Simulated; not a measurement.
# CH4, PBE: a self-consistent calculation at fixed positions

Program: an electronic-structure code (development build), plane waves with its own PAW datasets. The system is an isolated atom, molecule or cluster in a periodic box.

## Input

Lengths are in Å, energies in eV and positions fractional. Keys for the starting density, mixing and convergence are left out.

```yaml
crystal:
  lattice:
    - [9.748241, 0.0, 0.0]
    - [0.0, 9.576251, 0.0]
    - [0.0, 0.0, 9.444589]
  atoms:
    - { symbol: C, position: [0.510211597, 0.479874683, 0.495432822] }
    - { symbol: H, position: [0.592641776, 0.459554066, 0.420455161] }
    - { symbol: H, position: [0.512332573, 0.414674408, 0.579544839] }
    - { symbol: H, position: [0.407358224, 0.477382132, 0.440704413] }
    - { symbol: H, position: [0.520951354, 0.585325592, 0.529946483] }
kpoints:
  mp_grid: { grid: [1, 1, 1], shift: [0.0, 0.0, 0.0] }
magnetization:
  spin_polarized: false
scf:
  occupations: { method: fermi_dirac }
  lower_state_search: "off"
hamiltonian:
  pseudopotentials: { kind: paw }
  xc: pbe
basis:
  ecutwfc: 420
```

## Result

- Free energy: -315.5226 eV per cell, -63.1045 eV per atom (its zero depends on the PAW datasets)
- Energy extrapolated to zero smearing: -315.5226 eV per cell
- Valence electrons: 8
- k-points at the start of the run: 1
- Spin: not polarised

Electrons near each atom are the smooth valence density's integral over a sphere (radii in Å: C 1.06, H 0.66). The spheres may overlap, only waves up to 11 Å⁻¹ are summed, and the values aren't ionic charges.

| Atom | Electrons |
|---|---|
| C 1 | 4.68 |
| H 2 | 0.87 |
| H 3 | 0.98 |
| H 4 | 0.83 |
| H 5 | 0.90 |

Long-wave Fourier components of the smooth valence density, as its integral over the cell times exp(-iG·r), in electrons:

| h k l | d, Å | Re | Im |
|---|---|---|---|
| 1 0 0 | 9.748 | -7.32 | 0.44 |
| 0 1 0 | 9.576 | -7.29 | -0.86 |
| 0 0 1 | 9.445 | -7.31 | -0.28 |
| 1 1 0 | 6.831 | 6.72 | 0.38 |
| 1 -1 0 | 6.831 | 6.62 | -1.15 |
| 1 0 1 | 6.783 | 6.71 | -0.23 |
| 1 0 -1 | 6.783 | 6.69 | -0.55 |
| 0 1 1 | 6.724 | 6.63 | 1.06 |
| 0 1 -1 | 6.724 | 6.72 | 0.42 |
| 1 1 1 | 5.535 | -6.15 | -0.55 |
| 1 1 -1 | 5.535 | -6.17 | -0.09 |
| 1 -1 1 | 5.535 | -6.10 | 0.82 |
| 1 -1 -1 | 5.535 | -6.05 | 1.18 |
| 2 0 0 | 4.874 | 5.62 | -0.76 |

This state isn't known to be the ground state.
